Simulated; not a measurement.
# YNb6Sn6, a composed functional: a self-consistent calculation at fixed positions

Program: an electronic-structure code (development build), plane waves with its own PAW datasets. The cell is disordered. It was generated, and needn't be a real material.

## Input

Lengths are in Å, energies in eV and positions fractional. Keys for the starting density, mixing and convergence are left out.

```yaml
crystal:
  lattice:
    - [6.819115, 0.746551, -0.276247]
    - [-0.003816, 5.963946, 1.031731]
    - [-0.242942, 0.744506, 7.475511]
  atoms:
    - { symbol: "Y", position: [0.858276, 0.212495, 0.215583] }
    - { symbol: Nb, position: [0.333398, 0.305831, 0.755317] }
    - { symbol: Nb, position: [0.218658, 0.38758, 0.368599] }
    - { symbol: Nb, position: [0.8575, 0.8692, 0.67221] }
    - { symbol: Nb, position: [0.429364, 0.137661, 0.152402] }
    - { symbol: Nb, position: [0.504871, 0.722667, 0.901956] }
    - { symbol: Nb, position: [0.113108, 0.550316, 0.973694] }
    - { symbol: Sn, position: [0.601418, 0.252368, 0.505618] }
    - { symbol: Sn, position: [0.377668, 0.895954, 0.52159] }
    - { symbol: Sn, position: [0.56914, 0.67633, 0.282588] }
    - { symbol: Sn, position: [0.10493, 0.006716, 0.980016] }
    - { symbol: Sn, position: [0.888368, 0.511734, 0.506901] }
    - { symbol: Sn, position: [0.730579, 0.354136, 0.815723] }
kpoints:
  mp_grid: { grid: [3, 3, 3], shift: [0.0, 0.5, 0.5] }
magnetization:
  spin_polarized: false
scf:
  occupations: { method: fermi_dirac }
  lower_state_search: "off"
hamiltonian:
  pseudopotentials: { kind: paw }
  xc: { exchange: b88, correlation: lyp }
basis:
  ecutwfc: 420
```

## Result

- Free energy: -67485.5931 eV per cell, -5191.1995 eV per atom (its zero depends on the PAW datasets)
- Energy extrapolated to zero smearing: -67485.4026 eV per cell
- Valence electrons: 173
- k-points at the start of the run: 14
- Spin: not polarised

Electrons near each atom are the smooth valence density's integral over a sphere (radii in Å: Y 1.40, Nb 1.40, Sn 1.40). The spheres may overlap, only waves up to 11 Å⁻¹ are summed, and the values aren't ionic charges.

| Atom | Electrons |
|---|---|
| Y 1 | 9.08 |
| Nb 2 | 11.40 |
| Nb 3 | 11.48 |
| Nb 4 | 11.26 |
| Nb 5 | 11.40 |
| Nb 6 | 11.20 |
| Nb 7 | 11.33 |
| Sn 8 | 12.91 |
| Sn 9 | 12.44 |
| Sn 10 | 12.62 |
| Sn 11 | 12.52 |
| Sn 12 | 12.74 |
| Sn 13 | 12.61 |

Long-wave Fourier components of the smooth valence density, as its integral over the cell times exp(-iG·r), in electrons:

| h k l | d, Å | Re | Im |
|---|---|---|---|
| 0 0 1 | 7.213 | -5.94 | 6.53 |
| 1 0 0 | 6.802 | -15.8 | -0.19 |
| 0 1 0 | 5.790 | -10.9 | -15.0 |
| 0 1 1 | 5.280 | 2.33 | 2.58 |
| 1 0 -1 | 5.192 | 15.8 | -20.1 |
| 1 0 1 | 4.737 | 3.23 | -8.27 |
| 1 1 0 | 4.698 | -6.81 | -9.52 |
| 1 1 1 | 4.260 | 3.28 | 2.62 |
| 1 -1 0 | 4.168 | -5.21 | -7.20 |
| 1 -1 -1 | 4.087 | -2.54 | 3.66 |
| 0 1 -1 | 4.009 | 10.2 | 3.53 |
| 1 1 -1 | 3.677 | 21.5 | -11.0 |
| 0 0 2 | 3.606 | 10.6 | 10.9 |
| 0 1 2 | 3.527 | 1.16 | -13.7 |

This state isn't known to be the ground state.
